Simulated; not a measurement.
# Sc2Ce2Si2, PBE +U: a self-consistent calculation at fixed positions

Program: an electronic-structure code (development build), plane waves with its own PAW datasets. The cell is strained, with displaced atoms. It was generated, and needn't be a real material.

## Input

Lengths are in Å, energies in eV and positions fractional. Keys for the starting density, mixing and convergence are left out.

```yaml
crystal:
  lattice:
    - [-0.127233, 4.27269, -0.018255]
    - [4.388588, -0.127233, -0.062343]
    - [2.245202, 2.106263, -7.759748]
  atoms:
    - { symbol: Sc, position: [0.51869, 0.002721, 0.996632] }
    - { symbol: Sc, position: [0.992715, 0.485295, 0.995921] }
    - { symbol: Ce, position: [0.316188, 0.318511, 0.336128], spin: 1.0 }
    - { symbol: Ce, position: [0.650439, 0.684571, 0.65445], spin: 1.0 }
    - { symbol: Si, position: [0.135694, 0.118976, 0.755131] }
    - { symbol: Si, position: [0.884103, 0.873154, 0.235527] }
kpoints:
  mp_grid: { grid: [5, 4, 3], shift: [0.0, 0.0, 0.5] }
magnetization:
  spin_polarized: true
scf:
  occupations: { method: fermi_dirac }
hamiltonian:
  pseudopotentials: { kind: paw }
  xc: pbe
  hubbard:
    projectors: all-electron-ortho-atomic
    sites: [{ species: Ce, l: f, u_eff: 5.71 }]
basis:
  ecutwfc: 420
```

## Result

- Free energy: -18696.3530 eV per cell, -3116.0588 eV per atom (its zero depends on the PAW datasets)
- Energy extrapolated to zero smearing: -18696.2437 eV per cell
- Valence electrons: 54
- k-points at the start of the run: 31
- Spin: collinear
- Total spin moment of the cell: about 3.0 μB

Electrons near each atom are the smooth valence density's integral over a sphere (radii in Å: Sc 1.40, Ce 1.40, Si 1.40). The spheres may overlap, only waves up to 11 Å⁻¹ are summed, and the values aren't ionic charges. The spin moments are the program's own, from other spheres that don't overlap.

| Atom | Electrons | Spin moment, μB |
|---|---|---|
| Sc 1 | 9.64 | 0.08 |
| Sc 2 | 9.63 | 0.10 |
| Ce 3 | 9.33 | 1.09 |
| Ce 4 | 9.34 | 1.08 |
| Si 5 | 3.36 | -0.01 |
| Si 6 | 3.36 | -0.01 |

Long-wave Fourier components of the smooth valence density, as its integral over the cell times exp(-iG·r), in electrons:

| h k l | d, Å | Re | Im |
|---|---|---|---|
| 0 0 1 | 7.717 | 9.30 | 0.15 |
| 0 1 1 | 4.248 | -4.49 | -0.90 |
| 0 1 0 | 4.183 | -2.63 | -0.75 |
| 1 0 1 | 4.123 | -3.14 | 0.35 |
| 1 0 0 | 4.102 | -3.86 | 0.37 |
| 0 0 2 | 3.858 | 5.89 | 0.16 |
| 0 1 2 | 3.385 | 9.07 | -0.45 |
| 1 0 2 | 3.300 | 8.60 | 2.92 |
| 0 1 -1 | 3.288 | 8.53 | -1.12 |
| 1 0 -1 | 3.268 | 8.56 | 2.05 |
| 1 -1 0 | 3.151 | -0.68 | 1.85 |
| 1 1 1 | 2.971 | -1.32 | 0.76 |
| 1 -1 -1 | 2.932 | -16.1 | 0.89 |
| 1 -1 1 | 2.903 | -17.3 | -0.13 |

This state isn't known to be the ground state. An open f shell has many self-consistent states, and a run often ends in a higher one.
